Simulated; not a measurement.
# Ir4Se2, HSE06: a self-consistent calculation at fixed positions

Program: an electronic-structure code (development build), plane waves with its own PAW datasets. The cell is a known structure type with other elements put in, at an estimated volume. It was generated, and needn't be a real material.

## Input

Lengths are in Å, energies in eV and positions fractional. Keys for the starting density, mixing and convergence are left out.

```yaml
crystal:
  lattice:
    - [0.0, 3.688994, 3.688994]
    - [3.688994, 0.0, 3.688994]
    - [3.688994, 3.688994, 0.0]
  atoms:
    - { symbol: Ir, position: [0.625, 0.625, 0.625] }
    - { symbol: Ir, position: [0.125, 0.625, 0.625] }
    - { symbol: Ir, position: [0.625, 0.625, 0.125] }
    - { symbol: Ir, position: [0.625, 0.125, 0.625] }
    - { symbol: Se, position: [0.0, 0.0, 0.0] }
    - { symbol: Se, position: [0.25, 0.25, 0.25] }
kpoints:
  mp_grid: { grid: [3, 3, 3], shift: [0, 0, 0] }
magnetization:
  spin_polarized: false
scf:
  occupations: { method: fermi_dirac }
hamiltonian:
  pseudopotentials: { kind: paw }
  xc: hse06
basis:
  ecutwfc: 420
```

## Result

The hybrid ran on the mesh above. Its free energy and density were then corrected to a 4×4×4 mesh, by adding the change that a PBE run showed between the two meshes.

- Free energy: -58681.6467 eV per cell, -9780.2744 eV per atom (its zero depends on the PAW datasets)
- Valence electrons: 100
- k-points at the start of the run: 4
- Spin: not polarised

Electrons near each atom are the smooth valence density's integral over a sphere (radii in Å: Ir 1.40, Se 1.40). The spheres may overlap, only waves up to 11 Å⁻¹ are summed, and the values aren't ionic charges.

| Atom | Electrons |
|---|---|
| Ir 1 | 16.15 |
| Ir 2 | 16.15 |
| Ir 3 | 16.15 |
| Ir 4 | 16.15 |
| Se 5 | 14.62 |
| Se 6 | 14.62 |

Long-wave Fourier components of the smooth valence density, as its integral over the cell times exp(-iG·r), in electrons:

| h k l | d, Å | Re | Im |
|---|---|---|---|
| 0 0 1 | 4.260 | -5.33 | 5.33 |
| 0 1 0 | 4.260 | -5.33 | 5.33 |
| 1 0 0 | 4.260 | -5.33 | 5.33 |
| 1 1 1 | 4.260 | -5.33 | -5.33 |
| 0 1 -1 | 2.608 | 19.4 | 0.00 |
| 1 0 -1 | 2.608 | 19.4 | 0.00 |
| 1 1 2 | 2.608 | 19.4 | 0.00 |
| 1 -1 0 | 2.608 | 19.4 | 0.00 |
| 1 2 1 | 2.608 | 19.4 | 0.00 |
| 2 1 1 | 2.608 | 19.4 | 0.00 |
| 0 1 2 | 2.224 | 18.2 | 18.2 |
| 0 2 1 | 2.224 | 18.2 | 18.2 |
| 1 0 2 | 2.224 | 18.2 | 18.2 |
| 1 1 -1 | 2.224 | 18.2 | -18.2 |

This state isn't known to be the ground state.
